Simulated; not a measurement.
# Sr2Ni4P8Co, PBE: a self-consistent calculation at fixed positions

Program: an electronic-structure code (development build), plane waves with its own PAW datasets. The cell is a crystal's, with a point defect. It was generated, and needn't be a real material.

## Input

Lengths are in Å, energies in eV and positions fractional. Keys for the starting density, mixing and convergence are left out.

```yaml
crystal:
  lattice:
    - [-5.238953, -0.038761, -0.002085]
    - [2.623282, -0.019454, 9.174154]
    - [2.655156, 4.782553, -0.018541]
  atoms:
    - { symbol: Sr, position: [0.667504, 0.276506, 0.278437] }
    - { symbol: Sr, position: [0.3246, 0.722722, 0.75495] }
    - { symbol: Ni, position: [0.027958, 0.050093, 0.232199] }
    - { symbol: Ni, position: [0.25535, 0.460528, 0.247991] }
    - { symbol: Ni, position: [0.001002, 0.014229, 0.770234] }
    - { symbol: Ni, position: [0.724472, 0.500027, 0.752448] }
    - { symbol: P, position: [0.333357, 0.134293, 0.623849] }
    - { symbol: P, position: [0.825955, 0.129632, 0.862673] }
    - { symbol: P, position: [0.001893, 0.384052, 0.833683] }
    - { symbol: P, position: [0.337704, 0.367453, 0.667702] }
    - { symbol: P, position: [0.681879, 0.854604, 0.339045] }
    - { symbol: P, position: [0.195172, 0.862226, 0.153799] }
    - { symbol: P, position: [0.947278, 0.663839, 0.147095] }
    - { symbol: P, position: [0.684709, 0.636575, 0.338182] }
    - { symbol: Co, position: [0.518098, 0.004471, 0.059499] }
kpoints:
  mp_grid: { grid: [4, 2, 4], shift: [0.0, 0.0, 0.5] }
magnetization:
  spin_polarized: false
scf:
  occupations: { method: fermi_dirac }
  lower_state_search: "off"
hamiltonian:
  pseudopotentials: { kind: paw }
  xc: pbe
basis:
  ecutwfc: 420
```

## Result

- Free energy: -41621.9804 eV per cell, -2774.7987 eV per atom (its zero depends on the PAW datasets)
- Energy extrapolated to zero smearing: -41621.8527 eV per cell
- Valence electrons: 149
- k-points at the start of the run: 16
- Spin: not polarised

Electrons near each atom are the smooth valence density's integral over a sphere (radii in Å: Sr 1.40, Ni 1.38, P 1.39, Co 1.39). The spheres may overlap, only waves up to 11 Å⁻¹ are summed, and the values aren't ionic charges.

| Atom | Electrons |
|---|---|
| Sr 1 | 8.19 |
| Sr 2 | 8.16 |
| Ni 3 | 18.62 |
| Ni 4 | 18.10 |
| Ni 5 | 18.43 |
| Ni 6 | 18.65 |
| P 7 | 5.24 |
| P 8 | 6.14 |
| P 9 | 5.52 |
| P 10 | 5.36 |
| P 11 | 5.41 |
| P 12 | 5.44 |
| P 13 | 5.27 |
| P 14 | 5.23 |
| Co 15 | 17.68 |

Long-wave Fourier components of the smooth valence density, as its integral over the cell times exp(-iG·r), in electrons:

| h k l | d, Å | Re | Im |
|---|---|---|---|
| 0 1 0 | 9.173 | 13.1 | -10.4 |
| 0 0 1 | 4.763 | 17.4 | -5.83 |
| 0 2 0 | 4.586 | 56.2 | -5.18 |
| 1 0 -1 | 4.483 | 14.9 | -3.03 |
| 1 -1 -1 | 4.476 | -34.9 | 0.98 |
| 1 -1 0 | 4.432 | 15.8 | 2.91 |
| 1 0 0 | 4.422 | 10.0 | -0.35 |
| 0 1 -1 | 4.241 | 22.1 | 7.03 |
| 0 1 1 | 4.213 | 11.5 | -5.26 |
| 1 1 -1 | 3.692 | -31.7 | -12.4 |
| 1 -2 -1 | 3.680 | 14.9 | -9.67 |
| 1 -2 0 | 3.665 | 6.92 | 11.4 |
| 1 1 0 | 3.648 | 18.3 | -6.30 |
| 0 2 -1 | 3.317 | 12.9 | -2.92 |

This state isn't known to be the ground state.
